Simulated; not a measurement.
# Li3SmBi2, PBE: a self-consistent calculation at fixed positions

Program: an electronic-structure code (development build), plane waves with its own PAW datasets. The cell is strained, with displaced atoms. It was generated, and needn't be a real material.

## Input

Lengths are in Å, energies in eV and positions fractional. Keys for the starting density, mixing and convergence are left out.

```yaml
crystal:
  lattice:
    - [2.361226, 4.042756, -0.007587]
    - [-2.331483, 4.025584, -0.025984]
    - [0.029192, -0.030756, 7.294348]
  atoms:
    - { symbol: Li, position: [0.325009, 0.333052, 0.651412] }
    - { symbol: Li, position: [0.65617, 0.693073, 0.344486] }
    - { symbol: Li, position: [0.996606, 0.02089, 0.49854] }
    - { symbol: Sm, position: [0.01791, 0.974303, 0.00595] }
    - { symbol: Bi, position: [0.329081, 0.342214, 0.247431] }
    - { symbol: Bi, position: [0.662549, 0.680433, 0.755306] }
kpoints:
  mp_grid: { grid: [5, 5, 3], shift: [0.0, 0.5, 0.0] }
magnetization:
  spin_polarized: false
scf:
  occupations: { method: fermi_dirac }
  lower_state_search: "off"
hamiltonian:
  pseudopotentials: { kind: paw }
  xc: pbe
basis:
  ecutwfc: 420
```

## Result

- Free energy: -33651.2765 eV per cell, -5608.5461 eV per atom (its zero depends on the PAW datasets)
- Energy extrapolated to zero smearing: -33650.8528 eV per cell
- Valence electrons: 55
- k-points at the start of the run: 38
- Spin: not polarised

Electrons near each atom are the smooth valence density's integral over a sphere (radii in Å: Li 1.40, Sm 1.40, Bi 1.40). The spheres may overlap, only waves up to 11 Å⁻¹ are summed, and the values aren't ionic charges.

| Atom | Electrons |
|---|---|
| Li 1 | 2.75 |
| Li 2 | 2.76 |
| Li 3 | 2.52 |
| Sm 4 | 13.68 |
| Bi 5 | 13.04 |
| Bi 6 | 13.02 |

Long-wave Fourier components of the smooth valence density, as its integral over the cell times exp(-iG·r), in electrons:

| h k l | d, Å | Re | Im |
|---|---|---|---|
| 0 0 1 | 7.294 | 9.02 | -0.59 |
| 1 0 0 | 4.069 | 0.47 | -1.60 |
| 0 1 0 | 4.043 | 1.03 | 2.36 |
| 1 1 0 | 4.034 | -0.03 | 0.84 |
| 0 0 2 | 3.647 | -8.37 | -0.43 |
| 1 0 1 | 3.558 | -4.53 | -1.57 |
| 0 1 -1 | 3.553 | 21.9 | 1.46 |
| 1 0 -1 | 3.550 | 22.2 | -0.30 |
| 1 1 -1 | 3.543 | -4.23 | 1.55 |
| 0 1 1 | 3.520 | -4.53 | 2.52 |
| 1 1 1 | 3.518 | 22.2 | -0.50 |
| 0 1 -2 | 2.723 | 20.2 | 0.77 |
| 1 0 2 | 2.720 | 13.6 | -1.53 |
| 1 1 -2 | 2.717 | 14.0 | 0.67 |

This state isn't known to be the ground state.
